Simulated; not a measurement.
# In2RuDy3Pt3, r2SCAN: a self-consistent calculation at fixed positions

Program: an electronic-structure code (development build), plane waves with its own PAW datasets. The cell is a crystal's, with a point defect. It was generated, and needn't be a real material.

## Input

Lengths are in Å, energies in eV and positions fractional. Keys for the starting density, mixing and convergence are left out.

```yaml
crystal:
  lattice:
    - [3.833392, 6.499807, -0.078624]
    - [-3.773955, 6.465491, -0.072687]
    - [-0.003015, -0.044371, 3.702384]
  atoms:
    - { symbol: In, position: [0.226982, 0.752809, 0.028848] }
    - { symbol: In, position: [0.771777, 0.987806, 0.009731] }
    - { symbol: Ru, position: [0.04276, 0.267878, 0.038259] }
    - { symbol: Dy, position: [0.583825, 0.433853, 0.481745] }
    - { symbol: Dy, position: [0.40381, 0.975317, 0.460214] }
    - { symbol: Dy, position: [0.053712, 0.577518, 0.532751] }
    - { symbol: Pt, position: [0.336005, 0.330986, 0.992272] }
    - { symbol: Pt, position: [0.644628, 0.640809, 0.006891] }
    - { symbol: Pt, position: [0.994217, 0.994096, 0.539187] }
kpoints:
  mp_grid: { grid: [3, 3, 5], shift: [0.0, 0.0, 0.5] }
magnetization:
  spin_polarized: false
scf:
  occupations: { method: fermi_dirac, width: 0.0234 }
  lower_state_search: standard
hamiltonian:
  pseudopotentials: { kind: paw }
  xc: r2scan
basis:
  ecutwfc: 500
```

## Result

- Free energy: -86569.4700 eV per cell, -9618.8300 eV per atom (its zero depends on the PAW datasets)
- Energy extrapolated to zero smearing: -86569.4306 eV per cell
- Valence electrons: 156
- k-points at the start of the run: 23
- Spin: not polarised

Electrons near each atom are the smooth valence density's integral over a sphere (radii in Å: In 1.40, Ru 1.40, Dy 1.40, Pt 1.40). The spheres may overlap, only waves up to 11 Å⁻¹ are summed, and the values aren't ionic charges.

| Atom | Electrons |
|---|---|
| In 1 | 11.88 |
| In 2 | 11.73 |
| Ru 3 | 15.02 |
| Dy 4 | 18.06 |
| Dy 5 | 17.90 |
| Dy 6 | 18.04 |
| Pt 7 | 17.24 |
| Pt 8 | 17.18 |
| Pt 9 | 17.33 |

Long-wave Fourier components of the smooth valence density, as its integral over the cell times exp(-iG·r), in electrons:

| h k l | d, Å | Re | Im |
|---|---|---|---|
| 1 0 0 | 6.587 | 1.70 | -11.4 |
| 0 1 0 | 6.535 | -6.44 | 0.90 |
| 1 1 0 | 6.481 | 3.85 | -2.22 |
| 1 -1 0 | 3.804 | 15.1 | -2.15 |
| 2 1 0 | 3.772 | 9.78 | 26.9 |
| 1 2 0 | 3.743 | 7.23 | 1.00 |
| 0 0 1 | 3.702 | -0.38 | -3.93 |
| 2 0 0 | 3.293 | 18.6 | -13.3 |
| 0 2 0 | 3.268 | 22.3 | 6.20 |
| 1 1 -1 | 3.248 | -2.77 | -2.78 |
| 1 0 -1 | 3.245 | -1.96 | -5.58 |
| 2 2 0 | 3.240 | -0.09 | 4.01 |
| 0 1 -1 | 3.236 | -4.98 | -4.14 |
| 1 0 1 | 3.209 | -3.98 | 8.01 |

This state isn't known to be the ground state.
